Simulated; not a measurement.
# CsCrAs2S7, PBE: a self-consistent calculation at fixed positions

Program: an electronic-structure code (development build), plane waves with its own PAW datasets. The cell is disordered. It was generated, and needn't be a real material.

## Input

Lengths are in Å, energies in eV and positions fractional. Keys for the starting density, mixing and convergence are left out.

```yaml
crystal:
  lattice:
    - [6.444539, 0.361616, -0.032241]
    - [-0.247537, 6.154754, 1.614325]
    - [-0.275636, -0.194753, 7.9858]
  atoms:
    - { symbol: Cs, position: [0.650605, 0.771566, 0.734095] }
    - { symbol: Cr, position: [0.029558, 0.595273, 0.339799] }
    - { symbol: As, position: [0.119478, 0.488239, 0.998103] }
    - { symbol: As, position: [0.297464, 0.083677, 0.958679] }
    - { symbol: S, position: [0.362962, 0.205165, 0.276268] }
    - { symbol: S, position: [0.032968, 0.339579, 0.696114] }
    - { symbol: S, position: [0.979444, 0.054903, 0.387496] }
    - { symbol: S, position: [0.732066, 0.369348, 0.151565] }
    - { symbol: S, position: [0.443241, 0.772835, 0.302482] }
    - { symbol: S, position: [0.766599, 0.949595, 0.125508] }
    - { symbol: S, position: [0.665474, 0.351189, 0.488687] }
kpoints:
  mp_grid: { grid: [3, 3, 3], shift: [0.0, 0.5, 0.0] }
magnetization:
  spin_polarized: false
scf:
  occupations: { method: fermi_dirac }
  lower_state_search: "off"
hamiltonian:
  pseudopotentials: { kind: paw }
  xc: pbe
basis:
  ecutwfc: 420
```

## Result

- Free energy: -25066.2536 eV per cell, -2278.7503 eV per atom (its zero depends on the PAW datasets)
- Energy extrapolated to zero smearing: -25065.9992 eV per cell
- Valence electrons: 95
- k-points at the start of the run: 14
- Spin: not polarised

Electrons near each atom are the smooth valence density's integral over a sphere (radii in Å: Cs 1.40, Cr 1.40, As 1.40, S 1.32). The spheres may overlap, only waves up to 11 Å⁻¹ are summed, and the values aren't ionic charges.

| Atom | Electrons |
|---|---|
| Cs 1 | 6.68 |
| Cr 2 | 12.54 |
| As 3 | 13.54 |
| As 4 | 13.49 |
| S 5 | 4.89 |
| S 6 | 4.96 |
| S 7 | 4.90 |
| S 8 | 4.93 |
| S 9 | 4.92 |
| S 10 | 4.91 |
| S 11 | 4.92 |

Long-wave Fourier components of the smooth valence density, as its integral over the cell times exp(-iG·r), in electrons:

| h k l | d, Å | Re | Im |
|---|---|---|---|
| 0 0 1 | 7.769 | 12.8 | -16.9 |
| 1 0 0 | 6.447 | 13.6 | -10.5 |
| 0 1 0 | 6.194 | -8.71 | -5.81 |
| 0 1 1 | 5.505 | 6.38 | -2.49 |
| 1 0 -1 | 5.076 | -0.91 | -11.2 |
| 1 0 1 | 4.855 | -0.70 | -22.3 |
| 1 1 0 | 4.521 | -26.2 | -0.20 |
| 1 -1 0 | 4.414 | -12.1 | -1.04 |
| 0 1 -1 | 4.374 | 1.26 | -11.3 |
| 1 -1 -1 | 4.209 | 5.52 | -9.09 |
| 1 1 1 | 4.165 | -5.67 | -4.67 |
| 0 0 2 | 3.884 | 6.45 | 12.8 |
| 0 1 2 | 3.699 | -4.45 | -11.3 |
| 1 1 -1 | 3.693 | -26.8 | 3.37 |

This state isn't known to be the ground state.
